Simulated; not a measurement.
# BaHBGa, PBE: a self-consistent calculation at fixed positions

Program: an electronic-structure code (development build), plane waves with its own PAW datasets. The cell is a known structure type with other elements put in, at an estimated volume. It was generated, and needn't be a real material.

## Input

Lengths are in Å, energies in eV and positions fractional. Keys for the starting density, mixing and convergence are left out.

```yaml
crystal:
  lattice:
    - [4.132533, 0.0, 0.0]
    - [-2.066267, 3.578881, 0.0]
    - [0.0, 0.0, 5.063278]
  atoms:
    - { symbol: Ba, position: [0.0, 0.0, 0.0] }
    - { symbol: H, position: [0.6667, 0.3333, 0.8759] }
    - { symbol: B, position: [0.3333, 0.6667, 0.4555] }
    - { symbol: Ga, position: [0.6667, 0.3333, 0.5423] }
kpoints:
  mp_grid: { grid: [5, 5, 4], shift: [0.0, 0.0, 0.5] }
magnetization:
  spin_polarized: false
scf:
  occupations: { method: fermi_dirac, width: 0.0128 }
  lower_state_search: "off"
hamiltonian:
  pseudopotentials: { kind: paw }
  xc: pbe
basis:
  ecutwfc: 420
```

## Result

- Free energy: -9903.6601 eV per cell, -2475.9150 eV per atom (its zero depends on the PAW datasets)
- Energy extrapolated to zero smearing: -9903.6575 eV per cell
- Valence electrons: 27
- k-points at the start of the run: 30
- Spin: not polarised

Electrons near each atom are the smooth valence density's integral over a sphere (radii in Å: Ba 1.40, H 0.66, B 1.15, Ga 1.40). The spheres may overlap, only waves up to 11 Å⁻¹ are summed, and the values aren't ionic charges.

| Atom | Electrons |
|---|---|
| Ba 1 | 7.44 |
| H 2 | 0.71 |
| B 3 | 2.33 |
| Ga 4 | 12.11 |

Long-wave Fourier components of the smooth valence density, as its integral over the cell times exp(-iG·r), in electrons:

| h k l | d, Å | Re | Im |
|---|---|---|---|
| 0 0 1 | 5.063 | -5.92 | 2.89 |
| 1 0 0 | 3.579 | -1.68 | 7.76 |
| 0 1 0 | 3.579 | -1.68 | -7.76 |
| 1 -1 0 | 3.579 | -1.69 | -7.76 |
| 0 1 1 | 2.922 | 10.7 | 4.71 |
| 0 1 -1 | 2.922 | 5.11 | 7.20 |
| 1 0 1 | 2.922 | 5.11 | -7.20 |
| 1 0 -1 | 2.922 | 10.7 | -4.71 |
| 1 -1 1 | 2.922 | 10.7 | 4.71 |
| 1 -1 -1 | 2.922 | 5.11 | 7.20 |
| 0 0 2 | 2.532 | 10.1 | -2.97 |
| 0 1 2 | 2.067 | -4.94 | -3.58 |
| 0 1 -2 | 2.067 | 0.81 | -6.44 |
| 1 0 2 | 2.067 | 0.81 | 6.44 |

This state isn't known to be the ground state.
